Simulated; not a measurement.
# RuRh2Ti3Ge3, ωPBEh: a self-consistent calculation at fixed positions

Program: an electronic-structure code (development build), plane waves with its own PAW datasets. The cell is a crystal's, with a point defect. It was generated, and needn't be a real material.

## Input

Lengths are in Å, energies in eV and positions fractional. Keys for the starting density, mixing and convergence are left out.

```yaml
crystal:
  lattice:
    - [6.638786, 0.247229, 0.049034]
    - [-3.105286, 5.555019, 0.084876]
    - [0.027475, 0.070778, 3.730351]
  atoms:
    - { symbol: Ru, position: [0.292897, 0.027124, 0.438637] }
    - { symbol: Rh, position: [0.766274, 0.7199, 0.375373] }
    - { symbol: Rh, position: [0.019712, 0.29176, 0.565785] }
    - { symbol: Ti, position: [0.638589, 0.020223, 0.098505] }
    - { symbol: Ti, position: [0.376448, 0.398062, 0.996172] }
    - { symbol: Ti, position: [0.999357, 0.592568, 0.039593] }
    - { symbol: Ge, position: [0.319894, 0.636995, 0.552267] }
    - { symbol: Ge, position: [0.685386, 0.338434, 0.52777] }
    - { symbol: Ge, position: [0.970066, 0.994073, 0.988917] }
kpoints:
  mp_grid: { grid: [2, 2, 4], shift: [0, 0, 0] }
magnetization:
  spin_polarized: false
scf:
  occupations: { method: fermi_dirac, width: 0.0159 }
hamiltonian:
  pseudopotentials: { kind: paw }
  xc: wpbeh
basis:
  ecutwfc: 420
```

## Result

The hybrid ran on the mesh above. Its free energy and density were then corrected to a 3×3×5 mesh, by adding the change that a PBE run showed between the two meshes.

- Free energy: -39073.2946 eV per cell, -4341.4772 eV per atom (its zero depends on the PAW datasets)
- Valence electrons: 128
- k-points at the start of the run: 12
- Spin: not polarised

Electrons near each atom are the smooth valence density's integral over a sphere (radii in Å: Ru 1.40, Rh 1.40, Ti 1.40, Ge 1.40). The spheres may overlap, only waves up to 11 Å⁻¹ are summed, and the values aren't ionic charges.

| Atom | Electrons |
|---|---|
| Ru 1 | 15.18 |
| Rh 2 | 16.77 |
| Rh 3 | 16.83 |
| Ti 4 | 10.97 |
| Ti 5 | 10.87 |
| Ti 6 | 10.97 |
| Ge 7 | 13.61 |
| Ge 8 | 13.65 |
| Ge 9 | 13.80 |

Long-wave Fourier components of the smooth valence density, as its integral over the cell times exp(-iG·r), in electrons:

| h k l | d, Å | Re | Im |
|---|---|---|---|
| 1 0 0 | 5.913 | 11.0 | 2.82 |
| 0 1 0 | 5.664 | -1.87 | -4.57 |
| 1 -1 0 | 5.541 | 4.95 | 2.34 |
| 0 0 1 | 3.728 | -17.5 | -8.86 |
| 1 1 0 | 3.391 | -0.29 | 0.66 |
| 2 -1 0 | 3.312 | 12.8 | 9.10 |
| 1 0 1 | 3.198 | 16.8 | 7.53 |
| 1 -2 0 | 3.180 | 4.81 | -12.0 |
| 0 1 1 | 3.169 | 21.3 | -4.76 |
| 1 0 -1 | 3.111 | -2.27 | -0.88 |
| 1 -1 -1 | 3.104 | 21.1 | 7.92 |
| 1 -1 1 | 3.082 | 0.78 | -0.92 |
| 0 1 -1 | 3.062 | -0.67 | 12.5 |
| 2 0 0 | 2.957 | -6.23 | 8.77 |

This state isn't known to be the ground state.
